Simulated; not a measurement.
# O4Os2, r2SCAN +U with spin-orbit coupling: a self-consistent calculation at fixed positions

Program: an electronic-structure code (development build), plane waves with its own PAW datasets. The cell is a known structure type with other elements put in, at an estimated volume. It was generated, and needn't be a real material.

## Input

Lengths are in Å, energies in eV and positions fractional. Keys for the starting density, mixing and convergence are left out.

```yaml
crystal:
  lattice:
    - [4.268869, 0.0, 0.0]
    - [0.0, 4.803922, 0.0]
    - [0.0, 0.0, 2.307731]
  atoms:
    - { symbol: O, position: [0.18, 0.36, 0.0] }
    - { symbol: O, position: [0.82, 0.64, 0.0] }
    - { symbol: O, position: [0.68, 0.14, 0.5] }
    - { symbol: O, position: [0.32, 0.86, 0.5] }
    - { symbol: Os, position: [0.0, 0.0, 0.0], spin: 2, spin_axis: [0.0, 0.0, 1.0] }
    - { symbol: Os, position: [0.5, 0.5, 0.5], spin: 2, spin_axis: [0.0, 0.0, 1.0] }
kpoints:
  mp_grid: { grid: [4, 4, 8], shift: [0.0, 0.0, 0.5] }
magnetization:
  noncollinear: true
  spin_orbit: true
scf:
  occupations: { method: fermi_dirac }
hamiltonian:
  pseudopotentials: { kind: paw_fr }
  xc: r2scan
  hubbard:
    projectors: all-electron-ortho-atomic
    sites: [{ species: Os, l: d, u_eff: 1.53 }]
basis:
  ecutwfc: 500
```

## Result

- Free energy: -25006.8112 eV per cell, -4167.8019 eV per atom (its zero depends on the PAW datasets)
- Energy extrapolated to zero smearing: -25006.7657 eV per cell
- Valence electrons: 56
- k-points at the start of the run: 36
- Spin: spinor wavefunctions, with every site's spin moment under 0.01 μB

Electrons near each atom are the smooth valence density's integral over a sphere (radii in Å: O 0.95, Os 1.40). The spheres may overlap, only waves up to 11 Å⁻¹ are summed, and the values aren't ionic charges.

| Atom | Electrons |
|---|---|
| O 1 | 6.02 |
| O 2 | 6.02 |
| O 3 | 6.02 |
| O 4 | 6.02 |
| Os 5 | 16.85 |
| Os 6 | 16.85 |

Eigenvalues of the Hubbard occupation matrices (spin and orbital together):

- Os 5 5d: 0.40 0.40 0.42 0.42 0.66 0.66 0.78 0.78 0.84 0.84
- Os 6 5d: 0.40 0.40 0.42 0.42 0.66 0.66 0.78 0.78 0.84 0.84

Long-wave Fourier components of the smooth valence density, as the integral over the cell of the density times exp(-iG·r), in electrons:

| h k l | d, Å | Re | Im |
|---|---|---|---|
| 1 1 0 | 3.191 | 14.1 | 0.00 |
| 1 -1 0 | 3.191 | 14.1 | 0.00 |
| 0 2 0 | 2.402 | 11.2 | 0.00 |
| 2 0 0 | 2.134 | 3.39 | 0.00 |
| 1 2 0 | 2.093 | 11.4 | 0.00 |
| 1 -2 0 | 2.093 | -11.4 | 0.00 |
| 0 1 1 | 2.080 | 2.77 | 0.00 |
| 0 1 -1 | 2.080 | 2.77 | 0.00 |
| 1 0 1 | 2.030 | 15.8 | 0.00 |
| 1 0 -1 | 2.030 | 15.8 | 0.00 |
| 2 1 0 | 1.951 | -7.07 | 0.00 |
| 2 -1 0 | 1.951 | 7.07 | 0.00 |
| 1 1 1 | 1.870 | -7.73 | 0.00 |
| 1 1 -1 | 1.870 | -7.73 | 0.00 |

This state isn't known to be the ground state.
